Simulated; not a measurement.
# CdZnC2O6, PBE with spin-orbit coupling: a self-consistent calculation at fixed positions

Program: an electronic-structure code (development build), plane waves with its own PAW datasets. The cell is a known structure type with other elements put in, then strained and with its atoms displaced. It was generated, and needn't be a real material.

## Input

Lengths are in Å, energies in eV and positions fractional. Keys for the starting density, mixing and convergence are left out.

```yaml
crystal:
  lattice:
    - [2.469318, 4.110246, -0.011761]
    - [-2.226161, 3.969858, -0.065462]
    - [-0.022443, -2.742029, 5.270587]
  atoms:
    - { symbol: Cd, position: [0.011604, 0.99001, 0.986699] }
    - { symbol: Zn, position: [0.485867, 0.499352, 0.494844] }
    - { symbol: C, position: [0.245004, 0.261398, 0.724841] }
    - { symbol: C, position: [0.753847, 0.762031, 0.261741] }
    - { symbol: O, position: [0.760654, 0.783037, 0.841429] }
    - { symbol: O, position: [0.312384, 0.749702, 0.814337] }
    - { symbol: O, position: [0.780864, 0.315244, 0.858153] }
    - { symbol: O, position: [0.216278, 0.260702, 0.1477] }
    - { symbol: O, position: [0.692044, 0.236615, 0.159633] }
    - { symbol: O, position: [0.258691, 0.662582, 0.15948] }
kpoints:
  mp_grid: { grid: [5, 5, 4], shift: [0.0, 0.5, 0.5] }
magnetization:
  noncollinear: true
  spin_orbit: true
scf:
  occupations: { method: fermi_dirac }
hamiltonian:
  pseudopotentials: { kind: paw_fr }
  xc: pbe
basis:
  ecutwfc: 420
```

## Result

- Free energy: -15440.3907 eV per cell, -1544.0391 eV per atom (its zero depends on the PAW datasets)
- Energy extrapolated to zero smearing: -15440.3091 eV per cell
- Valence electrons: 76
- k-points at the start of the run: 50
- Spin: spinor wavefunctions, with every site's spin moment under 0.01 μB

Electrons near each atom are the smooth valence density's integral over a sphere (radii in Å: Cd 1.40, Zn 1.40, C 1.06, O 0.95). The spheres may overlap, only waves up to 11 Å⁻¹ are summed, and the values aren't ionic charges.

| Atom | Electrons |
|---|---|
| Cd 1 | 23.15 |
| Zn 2 | 11.25 |
| C 3 | 2.85 |
| C 4 | 2.84 |
| O 5 | 5.79 |
| O 6 | 5.71 |
| O 7 | 5.81 |
| O 8 | 5.74 |
| O 9 | 5.59 |
| O 10 | 5.63 |

Long-wave Fourier components of the smooth valence density, as its integral over the cell times exp(-iG·r), in electrons:

| h k l | d, Å | Re | Im |
|---|---|---|---|
| 0 0 1 | 5.243 | 23.5 | 1.36 |
| 1 0 0 | 4.036 | 4.50 | -1.89 |
| 1 1 -1 | 3.926 | 3.85 | -1.71 |
| 0 1 0 | 3.806 | 2.34 | 0.54 |
| 1 0 -1 | 3.664 | 26.0 | -0.88 |
| 0 1 -1 | 3.573 | 26.2 | -2.91 |
| 1 1 0 | 3.561 | 26.3 | 1.41 |
| 1 0 1 | 2.874 | 17.5 | 2.20 |
| 1 1 -2 | 2.844 | 15.1 | -2.58 |
| 0 1 1 | 2.747 | 14.0 | 1.81 |
| 0 0 2 | 2.622 | 6.49 | 1.65 |
| 1 0 -2 | 2.497 | 13.8 | -2.29 |
| 0 1 -2 | 2.497 | 12.2 | -3.91 |
| 1 1 1 | 2.457 | 11.6 | -0.07 |

A later search on this cell and these settings reached a state 1.5 meV per atom lower, so the state above isn't the ground state.
